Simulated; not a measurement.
# Si2V3Hf, HSE06: a self-consistent calculation at fixed positions

Program: an electronic-structure code (development build), plane waves with its own PAW datasets. The cell is a known structure type with other elements put in, at an estimated volume. It was generated, and needn't be a real material.

## Input

Lengths are in Å, energies in eV and positions fractional. Keys for the starting density, mixing and convergence are left out.

```yaml
crystal:
  lattice:
    - [2.739634, 4.745183, 0.0]
    - [-2.739634, 4.745183, 0.0]
    - [0.0, 0.0, 3.436996]
  atoms:
    - { symbol: Si, position: [0.3333, 0.3334, 0.0] }
    - { symbol: Si, position: [0.6666, 0.6667, 0.0] }
    - { symbol: V, position: [0.5, 0.5, 0.5], spin: 2.0 }
    - { symbol: V, position: [0.5, 0.0, 0.5], spin: -2.0 }
    - { symbol: V, position: [0.0, 0.5, 0.5], spin: 2.0 }
    - { symbol: Hf, position: [0.0, 0.0, 0.0] }
kpoints:
  mp_grid: { grid: [4, 4, 5], shift: [0, 0, 0] }
magnetization:
  spin_polarized: true
scf:
  occupations: { method: fermi_dirac }
hamiltonian:
  pseudopotentials: { kind: paw }
  xc: hse06
basis:
  ecutwfc: 420
```

## Result

- Free energy: -25728.5704 eV per cell, -4288.0951 eV per atom (its zero depends on the PAW datasets)
- Energy extrapolated to zero smearing: -25728.5332 eV per cell
- Valence electrons: 73
- k-points at the start of the run: 30
- Spin: collinear
- Total spin moment of the cell: about 1.7 μB

Electrons near each atom are the smooth valence density's integral over a sphere (radii in Å: Si 1.40, V 1.40, Hf 1.40). The spheres may overlap, only waves up to 11 Å⁻¹ are summed, and the values aren't ionic charges. The spin moments are the program's own, from other spheres that don't overlap.

| Atom | Electrons | Spin moment, μB |
|---|---|---|
| Si 1 | 4.19 | -0.01 |
| Si 2 | 4.19 | -0.01 |
| V 3 | 12.69 | 1.14 |
| V 4 | 12.69 | -0.97 |
| V 5 | 12.69 | 1.14 |
| Hf 6 | 23.64 | 0.01 |

Long-wave Fourier components of the smooth valence density, as its integral over the cell times exp(-iG·r), in electrons:

| h k l | d, Å | Re | Im |
|---|---|---|---|
| 0 1 0 | 4.745 | 8.46 | 0.00 |
| 1 0 0 | 4.745 | 8.47 | 0.00 |
| 1 1 0 | 4.745 | 8.48 | 0.00 |
| 0 0 1 | 3.437 | -5.84 | 0.00 |
| 0 1 1 | 2.784 | 23.3 | 0.00 |
| 0 1 -1 | 2.784 | 23.3 | 0.00 |
| 1 0 1 | 2.784 | 23.4 | 0.00 |
| 1 0 -1 | 2.784 | 23.4 | 0.00 |
| 1 1 1 | 2.784 | 23.4 | 0.00 |
| 1 1 -1 | 2.784 | 23.4 | 0.00 |
| 1 -1 0 | 2.740 | 10.2 | 0.00 |
| 1 2 0 | 2.740 | 10.2 | 0.00 |
| 2 1 0 | 2.740 | 10.2 | 0.00 |
| 0 2 0 | 2.373 | 34.3 | 0.00 |

This state isn't known to be the ground state.
